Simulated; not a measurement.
# KClRhP2, PBE: a self-consistent calculation at fixed positions

Program: an electronic-structure code (development build), plane waves with its own PAW datasets. The cell is a crystal's, with a point defect. It was generated, and needn't be a real material.

## Input

Lengths are in Å, energies in eV and positions fractional. Keys for the starting density, mixing and convergence are left out.

```yaml
crystal:
  lattice:
    - [0.029192, 4.031965, -0.025023]
    - [4.181641, 0.029192, -0.031115]
    - [2.157432, 2.07241, -6.905834]
  atoms:
    - { symbol: K, position: [0.01536, 0.028193, 0.987739] }
    - { symbol: Cl, position: [0.72031, 0.26589, 0.517777] }
    - { symbol: Rh, position: [0.21889, 0.72434, 0.511131] }
    - { symbol: P, position: [0.361106, 0.394901, 0.27741] }
    - { symbol: P, position: [0.608366, 0.671257, 0.743491] }
kpoints:
  mp_grid: { grid: [5, 5, 3], shift: [0.5, 0.0, 0.0] }
magnetization:
  spin_polarized: false
scf:
  occupations: { method: gaussian, width: 0.0278 }
  lower_state_search: "off"
hamiltonian:
  pseudopotentials: { kind: paw }
  xc: pbe
basis:
  ecutwfc: 420
```

## Result

- Free energy: -10529.3942 eV per cell, -2105.8788 eV per atom (its zero depends on the PAW datasets)
- Energy extrapolated to zero smearing: -10529.3932 eV per cell
- Valence electrons: 43
- k-points at the start of the run: 38
- Spin: not polarised

Electrons near each atom are the smooth valence density's integral over a sphere (radii in Å: K 1.40, Cl 1.28, Rh 1.40, P 1.39). The spheres may overlap, only waves up to 11 Å⁻¹ are summed, and the values aren't ionic charges.

| Atom | Electrons |
|---|---|
| K 1 | 7.84 |
| Cl 2 | 6.14 |
| Rh 3 | 16.05 |
| P 4 | 4.17 |
| P 5 | 4.22 |

Long-wave Fourier components of the smooth valence density, as its integral over the cell times exp(-iG·r), in electrons:

| h k l | d, Å | Re | Im |
|---|---|---|---|
| 0 0 1 | 6.877 | -14.5 | 2.41 |
| 0 1 1 | 4.017 | 4.62 | -7.98 |
| 0 1 0 | 3.984 | 0.07 | 7.86 |
| 1 0 1 | 3.881 | 1.50 | 7.94 |
| 1 0 0 | 3.856 | 3.90 | -9.01 |
| 0 0 2 | 3.438 | 16.8 | -1.10 |
| 0 1 2 | 3.112 | 6.53 | 6.56 |
| 0 1 -1 | 3.067 | 10.3 | -8.69 |
| 1 0 2 | 3.046 | 8.80 | -7.10 |
| 1 0 -1 | 3.009 | 5.74 | 6.60 |
| 1 1 1 | 2.923 | -5.35 | -4.46 |
| 1 -1 0 | 2.882 | -5.67 | 0.07 |
| 1 1 2 | 2.709 | 16.6 | 1.22 |
| 1 1 0 | 2.671 | 16.0 | 2.39 |

This state isn't known to be the ground state.
